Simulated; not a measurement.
# PtRb2Cl6, PBE: a self-consistent calculation at fixed positions

Program: an electronic-structure code (development build), plane waves with its own PAW datasets. The cell is strained, with displaced atoms. It was generated, and needn't be a real material.

## Input

Lengths are in Å, energies in eV and positions fractional. Keys for the starting density, mixing and convergence are left out.

```yaml
crystal:
  lattice:
    - [-0.176, 4.966089, 5.217157]
    - [4.81714, -0.047078, 5.088235]
    - [4.821115, 4.841141, -0.051052]
  atoms:
    - { symbol: Pt, position: [0.992227, 0.971702, 0.022041] }
    - { symbol: Rb, position: [0.278868, 0.209412, 0.238436] }
    - { symbol: Rb, position: [0.731143, 0.780919, 0.738946] }
    - { symbol: Cl, position: [0.781005, 0.217323, 0.261225] }
    - { symbol: Cl, position: [0.228843, 0.759178, 0.277331] }
    - { symbol: Cl, position: [0.226405, 0.759701, 0.764236] }
    - { symbol: Cl, position: [0.723863, 0.253659, 0.811532] }
    - { symbol: Cl, position: [0.27571, 0.195784, 0.763276] }
    - { symbol: Cl, position: [0.783339, 0.764372, 0.232746] }
kpoints:
  mp_grid: { grid: [3, 3, 3], shift: [0.5, 0.5, 0.5] }
magnetization:
  spin_polarized: false
scf:
  occupations: { method: fermi_dirac }
  lower_state_search: "off"
hamiltonian:
  pseudopotentials: { kind: paw }
  xc: pbe
basis:
  ecutwfc: 420
```

## Result

- Free energy: -25544.9063 eV per cell, -2838.3229 eV per atom (its zero depends on the PAW datasets)
- Energy extrapolated to zero smearing: -25544.9060 eV per cell
- Valence electrons: 78
- k-points at the start of the run: 14
- Spin: not polarised

Electrons near each atom are the smooth valence density's integral over a sphere (radii in Å: Pt 1.40, Rb 1.40, Cl 1.28). The spheres may overlap, only waves up to 11 Å⁻¹ are summed, and the values aren't ionic charges.

| Atom | Electrons |
|---|---|
| Pt 1 | 17.08 |
| Rb 2 | 7.45 |
| Rb 3 | 7.46 |
| Cl 4 | 6.20 |
| Cl 5 | 6.17 |
| Cl 6 | 6.24 |
| Cl 7 | 6.19 |
| Cl 8 | 6.15 |
| Cl 9 | 6.37 |

Long-wave Fourier components of the smooth valence density, as its integral over the cell times exp(-iG·r), in electrons:

| h k l | d, Å | Re | Im |
|---|---|---|---|
| 1 0 0 | 5.939 | 15.4 | 0.61 |
| 0 1 0 | 5.744 | 22.4 | 3.12 |
| 0 0 1 | 5.740 | 17.6 | -2.39 |
| 1 1 1 | 5.664 | 16.3 | 0.93 |
| 1 1 0 | 5.175 | 12.6 | 5.77 |
| 1 0 1 | 4.925 | 12.3 | -3.36 |
| 0 1 1 | 4.903 | 12.1 | -2.51 |
| 1 0 -1 | 3.624 | 12.8 | 6.06 |
| 2 1 1 | 3.594 | 13.7 | 3.83 |
| 0 1 -1 | 3.542 | 13.3 | 1.76 |
| 1 -1 0 | 3.536 | 12.7 | -5.55 |
| 1 2 1 | 3.498 | 12.9 | 1.46 |
| 1 1 2 | 3.416 | 14.0 | 4.93 |
| 2 1 0 | 3.146 | 10.7 | 3.49 |

This state isn't known to be the ground state.
